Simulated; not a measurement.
# Cl6Os2, a composed functional: a self-consistent calculation at fixed positions

Program: an electronic-structure code (development build), plane waves with its own PAW datasets. The cell is a known structure type with other elements put in, at an estimated volume. It was generated, and needn't be a real material.

## Input

Lengths are in Å, energies in eV and positions fractional. Keys for the starting density, mixing and convergence are left out.

```yaml
crystal:
  lattice:
    - [2.842966, -2.033866, -5.141792]
    - [0.0, 3.495568, -5.141792]
    - [3.955764, 2.033866, 5.141792]
  atoms:
    - { symbol: Cl, position: [0.917, 0.583, 0.75] }
    - { symbol: Cl, position: [0.25, 0.917, 0.75] }
    - { symbol: Cl, position: [0.583, 0.25, 0.75] }
    - { symbol: Cl, position: [0.083, 0.417, 0.25] }
    - { symbol: Cl, position: [0.75, 0.083, 0.25] }
    - { symbol: Cl, position: [0.417, 0.75, 0.25] }
    - { symbol: Os, position: [0.0, 0.0, 0.0] }
    - { symbol: Os, position: [0.5, 0.5, 0.5] }
kpoints:
  mp_grid: { grid: [2, 2, 2], shift: [0, 0, 0] }
magnetization:
  spin_polarized: false
scf:
  occupations: { method: methfessel_paxton, width: 0.0815 }
hamiltonian:
  pseudopotentials: { kind: paw }
  xc: { exchange: pbe, correlation: pbe, exx: { coeff: 0.171 } }
basis:
  ecutwfc: 420
```

## Result

The hybrid ran on the mesh above. Its free energy and density were then corrected to a 4×4×3 mesh, by adding the change that a PBE run showed between the two meshes.

- Free energy: -29247.6651 eV per cell, -3655.9581 eV per atom (its zero depends on the PAW datasets)
- Valence electrons: 74
- k-points at the start of the run: 4
- Spin: not polarised

Electrons near each atom are the smooth valence density's integral over a sphere (radii in Å: Cl 1.28, Os 1.40). The spheres may overlap, only waves up to 11 Å⁻¹ are summed, and the values aren't ionic charges.

| Atom | Electrons |
|---|---|
| Cl 1 | 6.16 |
| Cl 2 | 6.16 |
| Cl 3 | 6.16 |
| Cl 4 | 6.16 |
| Cl 5 | 6.16 |
| Cl 6 | 6.16 |
| Os 7 | 14.34 |
| Os 8 | 14.34 |

Long-wave Fourier components of the smooth valence density, as its integral over the cell times exp(-iG·r), in electrons:

| h k l | d, Å | Re | Im |
|---|---|---|---|
| 0 1 -1 | 4.573 | 24.1 | 0.00 |
| 1 0 -1 | 4.573 | 24.1 | 0.00 |
| 1 1 0 | 4.573 | 24.1 | 0.00 |
| 0 1 1 | 3.374 | 19.8 | 0.00 |
| 1 1 -2 | 3.374 | 19.8 | 0.00 |
| 1 0 1 | 3.374 | 19.8 | 0.00 |
| 1 2 -1 | 3.109 | 7.68 | 0.00 |
| 1 -1 0 | 3.109 | 7.68 | 0.00 |
| 2 1 -1 | 3.109 | 7.68 | 0.00 |
| 0 0 2 | 2.887 | -2.17 | 0.00 |
| 1 2 0 | 2.737 | 15.5 | 0.00 |
| 1 2 -2 | 2.737 | -15.5 | 0.00 |
| 1 -1 1 | 2.737 | 15.5 | 0.00 |
| 1 -1 -1 | 2.737 | -15.5 | 0.00 |

This state isn't known to be the ground state.
